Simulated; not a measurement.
# SbEuNi, PBE: a self-consistent calculation at fixed positions

Program: an electronic-structure code (development build), plane waves with its own PAW datasets. The cell is a known structure type with other elements put in, at an estimated volume. It was generated, and needn't be a real material.

## Input

Lengths are in Å, energies in eV and positions fractional. Keys for the starting density, mixing and convergence are left out.

```yaml
crystal:
  lattice:
    - [0.0, 3.20492725, 3.20492725]
    - [3.20492725, 0.0, 3.20492725]
    - [3.20492725, 3.20492725, 0.0]
  atoms:
    - { symbol: Sb, position: [0.0, 0.0, 0.0] }
    - { symbol: Eu, position: [0.5, 0.5, 0.5] }
    - { symbol: Ni, position: [0.25, 0.25, 0.25] }
kpoints:
  mp_grid: { grid: [5, 5, 5], shift: [0.0, 0.0, 0.0] }
magnetization:
  spin_polarized: true
scf:
  occupations: { method: methfessel_paxton, width: 0.0712 }
hamiltonian:
  pseudopotentials: { kind: paw }
  xc: pbe
basis:
  ecutwfc: 420
```

## Result

- Free energy: -21092.4495 eV per cell, -7030.8165 eV per atom (its zero depends on the PAW datasets)
- Energy extrapolated to zero smearing: -21092.4495 eV per cell
- Valence electrons: 50
- k-points at the start of the run: 10
- Spin: collinear
- Total spin moment of the cell: about 6.4 μB

Electrons near each atom are the smooth valence density's integral over a sphere (radii in Å: Sb 1.40, Eu 1.40, Ni 1.38). The spheres may overlap, only waves up to 11 Å⁻¹ are summed, and the values aren't ionic charges. The spin moments are the program's own, from other spheres that don't overlap.

| Atom | Electrons | Spin moment, μB |
|---|---|---|
| Sb 1 | 13.24 | -0.06 |
| Eu 2 | 14.93 | 6.45 |
| Ni 3 | 17.67 | -0.16 |

Long-wave Fourier components of the smooth valence density, as the integral over the cell of the density times exp(-iG·r), in electrons:

| h k l | d, Å | Re | Im |
|---|---|---|---|
| 0 1 0 | 3.701 | -1.01 | -14.9 |
| 1 0 0 | 3.701 | -1.01 | -14.9 |
| 0 0 1 | 3.701 | -1.01 | -14.9 |
| 1 1 1 | 3.701 | -1.01 | 14.9 |
| 0 1 1 | 3.205 | 5.54 | 0.00 |
| 1 0 1 | 3.205 | 5.54 | 0.00 |
| 1 1 0 | 3.205 | 5.54 | 0.00 |
| 1 -1 0 | 2.266 | 25.4 | 0.00 |
| 0 1 -1 | 2.266 | 25.4 | 0.00 |
| 1 0 -1 | 2.266 | 25.4 | 0.00 |
| 1 2 1 | 2.266 | 25.4 | 0.00 |
| 2 1 1 | 2.266 | 25.4 | 0.00 |
| 1 1 2 | 2.266 | 25.4 | 0.00 |
| 1 -1 1 | 1.933 | -0.04 | -10.1 |

This state isn't known to be the ground state.
